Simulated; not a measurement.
# LiIrF6Au2EuSi2, r2SCAN: a self-consistent calculation at fixed positions

Program: an electronic-structure code (development build), plane waves with its own PAW datasets. The cell is a stack of two films. It was generated, and needn't be a real material.

## Input

Lengths are in Å, energies in eV and positions fractional. Keys for the starting density, mixing and convergence are left out.

```yaml
crystal:
  lattice:
    - [4.845403, -0.147873, -0.080661]
    - [-0.142729, 4.710105, 0.023657]
    - [-0.15753, 0.047868, 9.408647]
  atoms:
    - { symbol: Li, position: [0.835615, 0.555462, 0.165285] }
    - { symbol: Ir, position: [0.299423, 0.067789, 0.141439] }
    - { symbol: F, position: [0.136708, 0.359817, 0.165359] }
    - { symbol: F, position: [0.279629, 0.897822, 0.345495] }
    - { symbol: F, position: [0.998196, 0.878875, 0.097757] }
    - { symbol: F, position: [0.465055, 0.742952, 0.074707] }
    - { symbol: F, position: [0.746319, 0.641178, 0.396339] }
    - { symbol: F, position: [0.624883, 0.236253, 0.226318] }
    - { symbol: Au, position: [0.455881, 0.700638, 0.778924] }
    - { symbol: Au, position: [0.930892, 0.201991, 0.788427] }
    - { symbol: Eu, position: [0.459406, 0.1852, 0.574229] }
    - { symbol: Si, position: [0.005274, 0.677279, 0.657165] }
    - { symbol: Si, position: [0.478631, 0.244535, 0.902471] }
kpoints:
  mp_grid: { grid: [4, 4, 2], shift: [0.5, 0.0, 0.5] }
magnetization:
  spin_polarized: false
scf:
  occupations: { method: fermi_dirac }
  lower_state_search: standard
hamiltonian:
  pseudopotentials: { kind: paw }
  xc: r2scan
basis:
  ecutwfc: 500
```

## Result

- Free energy: -53387.9306 eV per cell, -4106.7639 eV per atom (its zero depends on the PAW datasets)
- Energy extrapolated to zero smearing: -53387.7538 eV per cell
- Valence electrons: 125
- k-points at the start of the run: 16
- Spin: not polarised

Electrons near each atom are the smooth valence density's integral over a sphere (radii in Å: Li 1.40, Ir 1.40, F 0.96, Au 1.40, Eu 1.40, Si 1.40). The spheres may overlap, only waves up to 11 Å⁻¹ are summed, and the values aren't ionic charges.

| Atom | Electrons |
|---|---|
| Li 1 | 4.06 |
| Ir 2 | 17.88 |
| F 3 | 7.03 |
| F 4 | 6.69 |
| F 5 | 6.96 |
| F 6 | 6.80 |
| F 7 | 6.62 |
| F 8 | 6.80 |
| Au 9 | 18.00 |
| Au 10 | 17.91 |
| Eu 11 | 14.58 |
| Si 12 | 3.07 |
| Si 13 | 3.28 |

Long-wave Fourier components of the smooth valence density, as its integral over the cell times exp(-iG·r), in electrons:

| h k l | d, Å | Re | Im |
|---|---|---|---|
| 0 0 1 | 9.405 | 12.7 | 2.77 |
| 1 0 0 | 4.837 | -17.9 | -13.5 |
| 0 1 0 | 4.703 | 15.8 | -8.25 |
| 0 0 2 | 4.702 | -28.4 | -18.8 |
| 1 0 -1 | 4.360 | 17.9 | -5.16 |
| 1 0 1 | 4.245 | -1.15 | -10.5 |
| 0 1 1 | 4.221 | 6.94 | -3.89 |
| 0 1 -1 | 4.192 | 2.11 | 10.1 |
| 1 -1 0 | 3.479 | -2.52 | -4.07 |
| 1 0 -2 | 3.428 | 11.3 | -6.00 |
| 0 1 2 | 3.340 | -10.8 | -4.39 |
| 1 0 2 | 3.317 | -20.0 | 4.19 |
| 0 1 -2 | 3.311 | 14.5 | 15.9 |
| 1 -1 -1 | 3.295 | 35.2 | 16.3 |

This state isn't known to be the ground state.
